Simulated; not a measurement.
# Br2O2Sc2, r2SCAN0: a self-consistent calculation at fixed positions

Program: an electronic-structure code (development build), plane waves with its own PAW datasets. The cell matches entry 2206575 of the Crystallography Open Database, at 1.046 times its volume per atom.

## Input

Lengths are in Å, energies in eV and positions fractional. Keys for the starting density, mixing and convergence are left out.

```yaml
crystal:
  lattice:
    - [3.603754, 0.0, 0.0]
    - [0.0, 4.013611, 0.0]
    - [0.0, 0.0, 8.830492]
  atoms:
    - { symbol: Br, position: [0.25, 0.25, 0.16758] }
    - { symbol: Br, position: [0.75, 0.75, 0.83242] }
    - { symbol: O, position: [0.75, 0.75, 0.4679] }
    - { symbol: O, position: [0.25, 0.25, 0.5321] }
    - { symbol: Sc, position: [0.75, 0.25, 0.39341] }
    - { symbol: Sc, position: [0.25, 0.75, 0.60659] }
kpoints:
  mp_grid: { grid: [4, 3, 1], shift: [0, 0, 0] }
magnetization:
  spin_polarized: false
scf:
  occupations: { method: fermi_dirac, width: 0.0514 }
hamiltonian:
  pseudopotentials: { kind: paw }
  xc: r2scan0
basis:
  ecutwfc: 500
```

## Result

The hybrid ran on the mesh above. Its free energy and density were then corrected to a 5×5×2 mesh, by adding the change that an r2SCAN run showed between the two meshes.

- Free energy: -11014.2532 eV per cell, -1835.7089 eV per atom (its zero depends on the PAW datasets)
- Valence electrons: 48
- k-points at the start of the run: 6
- Spin: not polarised

Electrons near each atom are the smooth valence density's integral over a sphere (radii in Å: Br 1.40, O 0.95, Sc 1.40). The spheres may overlap, only waves up to 11 Å⁻¹ are summed, and the values aren't ionic charges.

| Atom | Electrons |
|---|---|
| Br 1 | 6.15 |
| Br 2 | 6.15 |
| O 3 | 5.80 |
| O 4 | 5.80 |
| Sc 5 | 9.63 |
| Sc 6 | 9.63 |

Long-wave Fourier components of the smooth valence density, as the integral over the cell of the density times exp(-iG·r), in electrons:

| h k l | d, Å | Re | Im |
|---|---|---|---|
| 0 0 1 | 8.831 | -20.8 | 0.00 |
| 0 0 2 | 4.415 | 8.73 | 0.00 |
| 0 1 1 | 3.654 | -13.6 | 0.00 |
| 0 1 -1 | 3.654 | 13.6 | 0.00 |
| 1 0 1 | 3.337 | 4.18 | 0.00 |
| 1 0 -1 | 3.337 | -4.18 | 0.00 |
| 0 1 2 | 2.970 | 3.69 | 0.00 |
| 0 1 -2 | 2.970 | -3.69 | 0.00 |
| 0 0 3 | 2.943 | -7.92 | 0.00 |
| 1 0 2 | 2.792 | -19.0 | 0.00 |
| 1 0 -2 | 2.792 | 19.0 | 0.00 |
| 1 1 0 | 2.682 | -1.76 | 0.00 |
| 1 -1 0 | 2.682 | 1.76 | 0.00 |
| 1 1 1 | 2.566 | -2.38 | 0.00 |

This state isn't known to be the ground state.
